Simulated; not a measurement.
# Cd4P6Cl2, PBE: a self-consistent calculation at fixed positions

Program: an electronic-structure code (development build), plane waves with its own PAW datasets. The cell is a slab in vacuum. It was generated, and needn't be a real material.

## Input

Lengths are in Å, energies in eV and positions fractional. Keys for the starting density, mixing and convergence are left out.

```yaml
crystal:
  lattice:
    - [7.533847, 0.0, 0.0]
    - [0.074716, 9.160355, 0.0]
    - [0.0, 0.0, 20.16436111]
  atoms:
    - { symbol: Cd, position: [0.041217, 0.843687, 0.5200633] }
    - { symbol: Cd, position: [0.545798, 0.552064, 0.52536535] }
    - { symbol: Cd, position: [0.990528, 0.33354, 0.52827545] }
    - { symbol: Cd, position: [0.480587, 0.057893, 0.52376808] }
    - { symbol: P, position: [0.773657, 0.715012, 0.57280246] }
    - { symbol: P, position: [0.290821, 0.671385, 0.57846421] }
    - { symbol: P, position: [0.019985, 0.980798, 0.4369404] }
    - { symbol: P, position: [0.486054, 0.398236, 0.426307] }
    - { symbol: P, position: [0.234531, 0.235148, 0.47985272] }
    - { symbol: P, position: [0.776871, 0.132388, 0.48769882] }
    - { symbol: Cl, position: [0.92644, 0.568461, 0.4215358] }
    - { symbol: Cl, position: [0.412057, 0.806932, 0.4221316] }
kpoints:
  mp_grid: { grid: [3, 2, 1], shift: [0.5, 0.0, 0.0] }
magnetization:
  spin_polarized: false
scf:
  occupations: { method: fermi_dirac }
  lower_state_search: "off"
hamiltonian:
  pseudopotentials: { kind: paw }
  xc: pbe
efield:
  axis: 3
  dipole_correction: true
basis:
  ecutwfc: 420
```

## Result

- Free energy: -39701.3319 eV per cell, -3308.4443 eV per atom (its zero depends on the PAW datasets)
- Energy extrapolated to zero smearing: -39701.1501 eV per cell
- Valence electrons: 124
- k-points at the start of the run: 4
- Spin: not polarised

Electrons near each atom are the smooth valence density's integral over a sphere (radii in Å: Cd 1.40, P 1.39, Cl 1.28). The spheres may overlap, only waves up to 11 Å⁻¹ are summed, and the values aren't ionic charges.

| Atom | Electrons |
|---|---|
| Cd 1 | 18.99 |
| Cd 2 | 18.83 |
| Cd 3 | 18.75 |
| Cd 4 | 18.63 |
| P 5 | 4.06 |
| P 6 | 4.03 |
| P 7 | 4.41 |
| P 8 | 3.91 |
| P 9 | 4.31 |
| P 10 | 4.22 |
| Cl 11 | 6.05 |
| Cl 12 | 6.05 |

Long-wave Fourier components of the smooth valence density, as its integral over the cell times exp(-iG·r), in electrons:

| h k l | d, Å | Re | Im |
|---|---|---|---|
| 0 0 1 | 20.164 | -118 | 4.80 |
| 0 0 2 | 10.082 | 100 | -10.6 |
| 0 1 0 | 9.160 | -1.78 | 6.26 |
| 0 1 1 | 8.340 | 0.44 | -5.21 |
| 0 1 -1 | 8.340 | 1.25 | -3.95 |
| 1 0 0 | 7.534 | 1.18 | -1.95 |
| 1 0 1 | 7.057 | -2.07 | 1.46 |
| 1 0 -1 | 7.057 | -0.49 | 2.01 |
| 0 1 2 | 6.780 | 2.03 | 1.56 |
| 0 1 -2 | 6.780 | 1.09 | -0.94 |
| 0 0 3 | 6.721 | -77.2 | 17.7 |
| 1 0 2 | 6.035 | 2.95 | -0.64 |
| 1 0 -2 | 6.035 | 0.08 | -1.76 |
| 1 1 0 | 5.842 | 3.69 | -11.6 |

This state isn't known to be the ground state.
